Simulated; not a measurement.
# Pt4In2Sr4, a composed functional: a self-consistent calculation at fixed positions

Program: an electronic-structure code (development build), plane waves with its own PAW datasets. The cell is a known structure type with other elements put in, at an estimated volume, with no exact symmetry. It was generated, and needn't be a real material.

## Input

Lengths are in Å, energies in eV and positions fractional. Keys for the starting density, mixing and convergence are left out.

```yaml
crystal:
  lattice:
    - [4.92769036, 2.94146902, -0.08159363]
    - [4.9872952, -3.04364414, 0.12331793]
    - [1.79386892, 0.25774141, -7.91498488]
  atoms:
    - { symbol: Pt, position: [0.28227, 0.997043, 0.976949] }
    - { symbol: Pt, position: [0.980832, 0.658881, 0.497394] }
    - { symbol: Pt, position: [0.709421, 0.96343, 0.017532] }
    - { symbol: Pt, position: [0.108353, 0.262281, 0.457533] }
    - { symbol: In, position: [0.081462, 0.854926, 0.751803] }
    - { symbol: In, position: [0.857054, 0.098957, 0.283536] }
    - { symbol: Sr, position: [0.468703, 0.246506, 0.60344] }
    - { symbol: Sr, position: [0.823495, 0.480975, 0.854597] }
    - { symbol: Sr, position: [0.531214, 0.75684, 0.343641] }
    - { symbol: Sr, position: [0.184901, 0.466936, 0.143493] }
kpoints:
  mp_grid: { grid: [4, 4, 3], shift: [0.0, 0.5, 0.0] }
magnetization:
  spin_polarized: false
scf:
  occupations: { method: fermi_dirac }
  lower_state_search: "off"
hamiltonian:
  pseudopotentials: { kind: paw }
  xc: { exchange: r2scan, correlation: pbe }
basis:
  ecutwfc: 500
```

## Result

- Free energy: -75584.2766 eV per cell, -7558.4277 eV per atom (its zero depends on the PAW datasets)
- Energy extrapolated to zero smearing: -75584.2154 eV per cell
- Valence electrons: 138
- k-points at the start of the run: 24
- Spin: not polarised

Electrons near each atom are the smooth valence density's integral over a sphere (radii in Å: Pt 1.40, In 1.40, Sr 1.40). The spheres may overlap, only waves up to 11 Å⁻¹ are summed, and the values aren't ionic charges.

| Atom | Electrons |
|---|---|
| Pt 1 | 17.09 |
| Pt 2 | 17.62 |
| Pt 3 | 17.19 |
| Pt 4 | 17.68 |
| In 5 | 11.61 |
| In 6 | 11.62 |
| Sr 7 | 8.27 |
| Sr 8 | 8.13 |
| Sr 9 | 8.19 |
| Sr 10 | 8.22 |

Long-wave Fourier components of the smooth valence density, as its integral over the cell times exp(-iG·r), in electrons:

| h k l | d, Å | Re | Im |
|---|---|---|---|
| 0 0 1 | 7.908 | -3.07 | -5.77 |
| 0 1 0 | 5.164 | 21.8 | 1.19 |
| 1 0 0 | 5.005 | 27.3 | -4.97 |
| 1 1 0 | 4.837 | -19.6 | 5.21 |
| 1 0 1 | 4.599 | -14.3 | 6.62 |
| 1 1 1 | 4.597 | 5.38 | -0.35 |
| 0 1 1 | 4.441 | 19.0 | 5.65 |
| 0 1 -1 | 4.215 | 33.7 | 7.71 |
| 0 0 2 | 3.954 | 29.4 | 11.9 |
| 1 0 -1 | 3.937 | -25.1 | 3.92 |
| 1 1 -1 | 3.776 | 5.73 | -8.57 |
| 1 1 2 | 3.453 | -8.60 | -0.11 |
| 1 0 2 | 3.398 | -1.67 | 0.17 |
| 0 1 2 | 3.229 | 4.70 | 0.65 |

This state isn't known to be the ground state.
